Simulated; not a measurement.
# TbRhIn5, PBE: a self-consistent calculation at fixed positions

Program: an electronic-structure code (development build), plane waves with its own PAW datasets. The cell matches entry 4332287 of the Crystallography Open Database, at 0.977 times its volume per atom.

## Input

Lengths are in Å, energies in eV and positions fractional. Keys for the starting density, mixing and convergence are left out.

```yaml
crystal:
  lattice:
    - [4.56395309, 0.0, 0.0]
    - [0.0, 4.56395309, 0.0]
    - [0.0, 0.0, 7.37872155]
  atoms:
    - { symbol: Tb, position: [0.0, 0.0, 0.0], spin: 6.0 }
    - { symbol: Rh, position: [0.0, 0.0, 0.5], spin: 1.0 }
    - { symbol: In, position: [0.5, 0.5, 0.0] }
    - { symbol: In, position: [0.0, 0.5, 0.3019] }
    - { symbol: In, position: [0.5, 0.0, 0.3019] }
    - { symbol: In, position: [0.0, 0.5, 0.6981] }
    - { symbol: In, position: [0.5, 0.0, 0.6981] }
kpoints:
  mp_grid: { grid: [4, 4, 3], shift: [0.5, 0.5, 0.0] }
magnetization:
  spin_polarized: true
scf:
  occupations: { method: cold, width: 0.0225 }
hamiltonian:
  pseudopotentials: { kind: paw }
  xc: pbe
basis:
  ecutwfc: 420
```

## Result

- Free energy: -44338.7477 eV per cell, -6334.1068 eV per atom (its zero depends on the PAW datasets)
- Energy extrapolated to zero smearing: -44338.7475 eV per cell
- Valence electrons: 101
- k-points at the start of the run: 24 (the crystal's symmetry wasn't imposed)
- Spin: collinear
- Total spin moment of the cell: about 5.7 μB

Electrons near each atom are the smooth valence density's integral over a sphere (radii in Å: Tb 1.40, Rh 1.40, In 1.40). The spheres may overlap, only waves up to 11 Å⁻¹ are summed, and the values aren't ionic charges. The spin moments are the program's own, from other spheres that don't overlap.

| Atom | Electrons | Spin moment, μB |
|---|---|---|
| Tb 1 | 16.85 | 5.81 |
| Rh 2 | 16.43 | -0.01 |
| In 3 | 11.54 | -0.03 |
| In 4 | 11.59 | -0.01 |
| In 5 | 11.59 | -0.01 |
| In 6 | 11.59 | -0.01 |
| In 7 | 11.59 | -0.01 |

Long-wave Fourier components of the smooth valence density, as the integral over the cell of the density times exp(-iG·r), in electrons:

| h k l | d, Å | Re | Im |
|---|---|---|---|
| 0 0 1 | 7.379 | -1.81 | 0.00 |
| 0 1 0 | 4.564 | 18.8 | 0.00 |
| 1 0 0 | 4.564 | 18.8 | 0.00 |
| 0 1 1 | 3.881 | -8.37 | 0.00 |
| 0 1 -1 | 3.881 | -8.37 | 0.00 |
| 1 0 1 | 3.881 | -8.37 | 0.00 |
| 1 0 -1 | 3.881 | -8.37 | 0.00 |
| 0 0 2 | 3.689 | 6.52 | 0.00 |
| 1 1 0 | 3.227 | -0.65 | 0.00 |
| 1 -1 0 | 3.227 | -0.64 | 0.00 |
| 1 1 1 | 2.957 | 17.7 | 0.00 |
| 1 1 -1 | 2.957 | 17.7 | 0.00 |
| 1 -1 1 | 2.957 | 17.7 | 0.00 |
| 1 -1 -1 | 2.957 | 17.7 | 0.00 |

This state isn't known to be the ground state. An open f shell has many self-consistent states, and a run often ends in a higher one.
